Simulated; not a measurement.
# F5CaPb, PBEsol: a self-consistent calculation at fixed positions

Program: an electronic-structure code (development build), plane waves with its own PAW datasets. The cell is a crystal's, with a point defect. It was generated, and needn't be a real material.

## Input

Lengths are in Å, energies in eV and positions fractional. Keys for the starting density, mixing and convergence are left out.

```yaml
crystal:
  lattice:
    - [-0.056893, 4.142828, 4.128873]
    - [4.106453, -0.074446, 4.146426]
    - [4.16633, 4.220259, -0.134324]
  atoms:
    - { symbol: F, position: [0.772196, 0.272486, 0.181033] }
    - { symbol: F, position: [0.24938, 0.764149, 0.743195] }
    - { symbol: F, position: [0.753542, 0.260424, 0.773056] }
    - { symbol: F, position: [0.273041, 0.240553, 0.705972] }
    - { symbol: F, position: [0.735594, 0.75012, 0.235405] }
    - { symbol: Ca, position: [0.509689, 0.485943, 0.513324] }
    - { symbol: Pb, position: [0.007821, 0.983825, 0.022178] }
kpoints:
  mp_grid: { grid: [4, 4, 4], shift: [0.5, 0.5, 0.5] }
magnetization:
  spin_polarized: false
scf:
  occupations: { method: cold, width: 0.291 }
  lower_state_search: "off"
hamiltonian:
  pseudopotentials: { kind: paw }
  xc: pbesol
basis:
  ecutwfc: 420
```

## Result

- Free energy: -17554.3428 eV per cell, -2507.7633 eV per atom (its zero depends on the PAW datasets)
- Energy extrapolated to zero smearing: -17554.3183 eV per cell
- Valence electrons: 59
- k-points at the start of the run: 32
- Spin: not polarised

Electrons near each atom are the smooth valence density's integral over a sphere (radii in Å: F 0.96, Ca 1.40, Pb 1.40). The spheres may overlap, only waves up to 11 Å⁻¹ are summed, and the values aren't ionic charges.

| Atom | Electrons |
|---|---|
| F 1 | 6.76 |
| F 2 | 6.70 |
| F 3 | 6.72 |
| F 4 | 6.70 |
| F 5 | 6.71 |
| Ca 6 | 8.87 |
| Pb 7 | 12.29 |

Long-wave Fourier components of the smooth valence density, as its integral over the cell times exp(-iG·r), in electrons:

| h k l | d, Å | Re | Im |
|---|---|---|---|
| 0 0 1 | 4.949 | 5.04 | 6.12 |
| 0 1 0 | 4.855 | 2.45 | -6.08 |
| 1 0 0 | 4.830 | 2.38 | 6.41 |
| 1 1 1 | 4.743 | 5.62 | 5.97 |
| 1 0 1 | 4.217 | 34.9 | 2.19 |
| 1 1 0 | 4.202 | 22.5 | -2.16 |
| 0 1 1 | 4.164 | 22.6 | -0.49 |
| 0 1 -1 | 3.031 | 6.53 | 0.47 |
| 1 0 -1 | 3.000 | -2.14 | 6.93 |
| 1 -1 0 | 2.963 | 7.22 | -3.44 |
| 1 1 2 | 2.963 | 7.75 | 0.37 |
| 2 1 1 | 2.924 | 7.59 | -2.23 |
| 1 2 1 | 2.917 | -3.44 | -2.97 |
| 1 1 -1 | 2.578 | 6.03 | -5.78 |

This state isn't known to be the ground state.
